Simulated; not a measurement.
# Li3SmBi2, a composed functional: a self-consistent calculation at fixed positions

Program: an electronic-structure code (development build), plane waves with its own PAW datasets. The cell is strained, with displaced atoms. It was generated, and needn't be a real material.

## Input

Lengths are in Å, energies in eV and positions fractional. Keys for the starting density, mixing and convergence are left out.

```yaml
crystal:
  lattice:
    - [2.356082, 4.065475, -0.007822]
    - [-2.355789, 4.065306, -0.004888]
    - [-0.004657, -0.011644, 7.456849]
  atoms:
    - { symbol: Li, position: [0.334578, 0.327075, 0.642785] }
    - { symbol: Li, position: [0.690171, 0.654268, 0.363586] }
    - { symbol: Li, position: [0.99613, 0.020453, 0.502528] }
    - { symbol: Sm, position: [0.013796, 0.990565, 0.998618] }
    - { symbol: Bi, position: [0.309618, 0.361292, 0.243307] }
    - { symbol: Bi, position: [0.682912, 0.641261, 0.754989] }
kpoints:
  mp_grid: { grid: [5, 5, 3], shift: [0.5, 0.5, 0.5] }
magnetization:
  spin_polarized: false
scf:
  occupations: { method: fermi_dirac }
  lower_state_search: standard
hamiltonian:
  pseudopotentials: { kind: paw }
  xc: { exchange: r2scan, correlation: pbe }
basis:
  ecutwfc: 500
```

## Result

- Free energy: -33691.0073 eV per cell, -5615.1679 eV per atom (its zero depends on the PAW datasets)
- Energy extrapolated to zero smearing: -33690.9240 eV per cell
- Valence electrons: 55
- k-points at the start of the run: 38
- Spin: not polarised

Electrons near each atom are the smooth valence density's integral over a sphere (radii in Å: Li 1.40, Sm 1.40, Bi 1.40). The spheres may overlap, only waves up to 11 Å⁻¹ are summed, and the values aren't ionic charges.

| Atom | Electrons |
|---|---|
| Li 1 | 2.69 |
| Li 2 | 2.70 |
| Li 3 | 2.45 |
| Sm 4 | 13.62 |
| Bi 5 | 13.03 |
| Bi 6 | 13.03 |

Long-wave Fourier components of the smooth valence density, as its integral over the cell times exp(-iG·r), in electrons:

| h k l | d, Å | Re | Im |
|---|---|---|---|
| 0 0 1 | 7.457 | 9.02 | 0.23 |
| 1 0 0 | 4.077 | 3.07 | -0.94 |
| 0 1 0 | 4.077 | -2.52 | 0.35 |
| 1 1 0 | 4.065 | 1.05 | -0.63 |
| 0 0 2 | 3.728 | -7.92 | -0.07 |
| 1 0 -1 | 3.581 | 23.5 | -0.63 |
| 0 1 -1 | 3.578 | 20.8 | 0.45 |
| 0 1 1 | 3.576 | -2.93 | 1.17 |
| 1 1 -1 | 3.574 | -4.95 | -0.35 |
| 1 0 1 | 3.573 | -5.74 | -1.70 |
| 1 1 1 | 3.565 | 23.2 | 0.45 |
| 1 0 -2 | 2.755 | 19.5 | -0.77 |
| 1 1 -2 | 2.752 | 12.7 | -0.51 |
| 0 1 -2 | 2.752 | 22.8 | 0.29 |

This state isn't known to be the ground state.
